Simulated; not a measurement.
# Co5Gd, PBE: a self-consistent calculation at fixed positions

Program: an electronic-structure code (development build), plane waves with its own PAW datasets. The cell is a known structure type with other elements put in, at an estimated volume. It was generated, and needn't be a real material.

## Input

Lengths are in Å, energies in eV and positions fractional. Keys for the starting density, mixing and convergence are left out.

```yaml
crystal:
  lattice:
    - [2.42163048, 4.19438209, 0.0]
    - [-2.42163048, 4.19438209, 0.0]
    - [0.0, 0.0, 4.04589484]
  atoms:
    - { symbol: Co, position: [0.5, 0.5, 0.5], spin: 3.0 }
    - { symbol: Co, position: [0.5, 0.0, 0.5], spin: -3.0 }
    - { symbol: Co, position: [0.0, 0.5, 0.5], spin: 3.0 }
    - { symbol: Co, position: [0.3333, 0.3334, 0.0], spin: -3.0 }
    - { symbol: Co, position: [0.6666, 0.6667, 0.0], spin: 3.0 }
    - { symbol: Gd, position: [0.0, 0.0, 0.0], spin: -7.0 }
kpoints:
  mp_grid: { grid: [4, 4, 5], shift: [0.0, 0.0, 0.5] }
magnetization:
  spin_polarized: true
scf:
  occupations: { method: fermi_dirac, width: 0.0911 }
hamiltonian:
  pseudopotentials: { kind: paw }
  xc: pbe
basis:
  ecutwfc: 420
```

## Result

- Free energy: -34963.6892 eV per cell, -5827.2815 eV per atom (its zero depends on the PAW datasets)
- Energy extrapolated to zero smearing: -34963.5740 eV per cell
- Valence electrons: 103
- k-points at the start of the run: 30
- Spin: collinear
- Total spin moment of the cell: about 0.1 μB

Electrons near each atom are the smooth valence density's integral over a sphere (radii in Å: Co 1.39, Gd 1.40). The spheres may overlap, only waves up to 11 Å⁻¹ are summed, and the values aren't ionic charges. The spin moments are the program's own, from other spheres that don't overlap.

| Atom | Electrons | Spin moment, μB |
|---|---|---|
| Co 1 | 16.96 | 1.62 |
| Co 2 | 16.96 | 1.62 |
| Co 3 | 16.96 | 1.62 |
| Co 4 | 16.95 | 1.52 |
| Co 5 | 16.95 | 1.52 |
| Gd 6 | 15.92 | -7.09 |

Long-wave Fourier components of the smooth valence density, as its integral over the cell times exp(-iG·r), in electrons:

| h k l | d, Å | Re | Im |
|---|---|---|---|
| 0 1 0 | 4.194 | -15.7 | 0.00 |
| 1 0 0 | 4.194 | -15.7 | 0.00 |
| 1 1 0 | 4.194 | -15.7 | 0.00 |
| 0 0 1 | 4.046 | -1.29 | 0.00 |
| 0 1 1 | 2.912 | 10.1 | 0.00 |
| 0 1 -1 | 2.912 | 10.1 | 0.00 |
| 1 0 1 | 2.912 | 10.1 | 0.00 |
| 1 0 -1 | 2.912 | 10.1 | 0.00 |
| 1 1 1 | 2.912 | 10.2 | 0.00 |
| 1 1 -1 | 2.912 | 10.2 | 0.00 |
| 1 -1 0 | 2.422 | 19.4 | 0.01 |
| 1 2 0 | 2.422 | 19.4 | -0.01 |
| 2 1 0 | 2.422 | 19.4 | 0.01 |
| 0 2 0 | 2.097 | 26.7 | 0.01 |

This state isn't known to be the ground state.
